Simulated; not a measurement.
# SrO, a composed functional: a self-consistent calculation at fixed positions

Program: an electronic-structure code (development build), plane waves with its own PAW datasets. The cell matches entry 7102430 of the Crystallography Open Database, at 0.988 times its volume per atom.

## Input

Lengths are in Å, energies in eV and positions fractional. Keys for the starting density, mixing and convergence are left out.

```yaml
crystal:
  lattice:
    - [0.0, 2.56134576, 2.56134576]
    - [2.56134576, 0.0, 2.56134576]
    - [2.56134576, 2.56134576, 0.0]
  atoms:
    - { symbol: Sr, position: [0.0, 0.0, 0.0] }
    - { symbol: O, position: [0.5, 0.5, 0.5] }
kpoints:
  mp_grid: { grid: [6, 6, 6], shift: [0.0, 0.0, 0.0] }
magnetization:
  spin_polarized: false
scf:
  occupations: { method: fermi_dirac, width: 0.1124 }
  lower_state_search: "off"
hamiltonian:
  pseudopotentials: { kind: paw }
  xc:
    exchange: { pbe: { weight: 1.0, kappa: 0.484, mu: 0.2228 } }
    correlation: lda
basis:
  ecutwfc: 420
```

## Result

- Free energy: -4157.7708 eV per cell, -2078.8854 eV per atom (its zero depends on the PAW datasets)
- Energy extrapolated to zero smearing: -4157.7708 eV per cell
- Valence electrons: 16
- k-points at the start of the run: 16
- Spin: not polarised

Electrons near each atom are the smooth valence density's integral over a sphere (radii in Å: Sr 1.40, O 0.95). The spheres may overlap, only waves up to 11 Å⁻¹ are summed, and the values aren't ionic charges.

| Atom | Electrons |
|---|---|
| Sr 1 | 8.16 |
| O 2 | 5.67 |

Long-wave Fourier components of the smooth valence density, as its integral over the cell times exp(-iG·r), in electrons:

| h k l | d, Å | Re | Im |
|---|---|---|---|
| 0 0 1 | 2.958 | 0.02 | 0.00 |
| 0 1 0 | 2.958 | 0.02 | 0.00 |
| 1 0 0 | 2.958 | 0.02 | 0.00 |
| 1 1 1 | 2.958 | 0.02 | 0.00 |
| 0 1 1 | 2.561 | 7.93 | 0.00 |
| 1 0 1 | 2.561 | 7.93 | 0.00 |
| 1 1 0 | 2.561 | 7.93 | 0.00 |
| 0 1 -1 | 1.811 | 4.30 | 0.00 |
| 1 0 -1 | 1.811 | 4.30 | 0.00 |
| 1 1 2 | 1.811 | 4.30 | 0.00 |
| 1 -1 0 | 1.811 | 4.30 | 0.00 |
| 1 2 1 | 1.811 | 4.30 | 0.00 |
| 2 1 1 | 1.811 | 4.30 | 0.00 |
| 0 1 2 | 1.544 | -0.95 | 0.00 |

This state isn't known to be the ground state.
